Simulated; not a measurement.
# Eu8Ge4, a composed functional: a self-consistent calculation at fixed positions

Program: an electronic-structure code (development build), plane waves with its own PAW datasets. The cell is strained, with displaced atoms. It was generated, and needn't be a real material.

## Input

Lengths are in Å, energies in eV and positions fractional. Keys for the starting density, mixing and convergence are left out.

```yaml
crystal:
  lattice:
    - [8.134174, -0.071124, -0.122743]
    - [-0.045889, 5.146055, 0.052286]
    - [-0.146874, 0.096972, 9.289844]
  atoms:
    - { symbol: Eu, position: [0.01177, 0.250953, 0.684134] }
    - { symbol: Eu, position: [0.474514, 0.734619, 0.16519] }
    - { symbol: Eu, position: [0.510398, 0.219787, 0.802588] }
    - { symbol: Eu, position: [0.979867, 0.711392, 0.315102] }
    - { symbol: Ge, position: [0.235997, 0.246013, 0.413094] }
    - { symbol: Ge, position: [0.270236, 0.773901, 0.899323] }
    - { symbol: Ge, position: [0.770431, 0.269997, 0.117772] }
    - { symbol: Ge, position: [0.758711, 0.744218, 0.583018] }
    - { symbol: Eu, position: [0.161401, 0.213902, 0.092498] }
    - { symbol: Eu, position: [0.350479, 0.765477, 0.575207] }
    - { symbol: Eu, position: [0.642246, 0.203984, 0.440453] }
    - { symbol: Eu, position: [0.837465, 0.790786, 0.93123] }
kpoints:
  mp_grid: { grid: [3, 4, 2], shift: [0.5, 0.5, 0.5] }
magnetization:
  spin_polarized: false
scf:
  occupations: { method: fermi_dirac }
  lower_state_search: "off"
hamiltonian:
  pseudopotentials: { kind: paw }
  xc: { exchange: rpw86, correlation: vwn5 }
basis:
  ecutwfc: 420
```

## Result

- Free energy: -88626.5666 eV per cell, -7385.5472 eV per atom (its zero depends on the PAW datasets)
- Energy extrapolated to zero smearing: -88625.2440 eV per cell
- Valence electrons: 192
- k-points at the start of the run: 12
- Spin: not polarised

Electrons near each atom are the smooth valence density's integral over a sphere (radii in Å: Eu 1.40, Ge 1.40). The spheres may overlap, only waves up to 11 Å⁻¹ are summed, and the values aren't ionic charges.

| Atom | Electrons |
|---|---|
| Eu 1 | 14.74 |
| Eu 2 | 14.76 |
| Eu 3 | 14.78 |
| Eu 4 | 14.75 |
| Ge 5 | 12.96 |
| Ge 6 | 12.94 |
| Ge 7 | 12.89 |
| Ge 8 | 12.96 |
| Eu 9 | 14.81 |
| Eu 10 | 14.83 |
| Eu 11 | 14.82 |
| Eu 12 | 14.79 |

Long-wave Fourier components of the smooth valence density, as its integral over the cell times exp(-iG·r), in electrons:

| h k l | d, Å | Re | Im |
|---|---|---|---|
| 0 0 1 | 9.285 | -3.09 | -0.74 |
| 1 0 0 | 8.130 | -0.60 | -0.99 |
| 1 0 -1 | 6.212 | 3.85 | 3.88 |
| 1 0 1 | 6.026 | 4.55 | -6.60 |
| 0 1 0 | 5.145 | 9.82 | 0.14 |
| 0 0 2 | 4.643 | 12.8 | -7.48 |
| 0 1 1 | 4.539 | -0.56 | 10.9 |
| 0 1 -1 | 4.462 | 5.99 | -2.67 |
| 1 -1 0 | 4.381 | -3.22 | 1.95 |
| 1 1 0 | 4.314 | -5.70 | -5.56 |
| 1 0 -2 | 4.086 | -10.3 | 1.81 |
| 2 0 0 | 4.065 | -14.8 | 8.14 |
| 1 -1 -1 | 4.015 | 1.57 | 2.80 |
| 1 0 2 | 3.979 | 3.04 | 1.77 |

A later search on this cell and these settings reached a state 2.0 meV per atom lower, so the state above isn't the ground state.
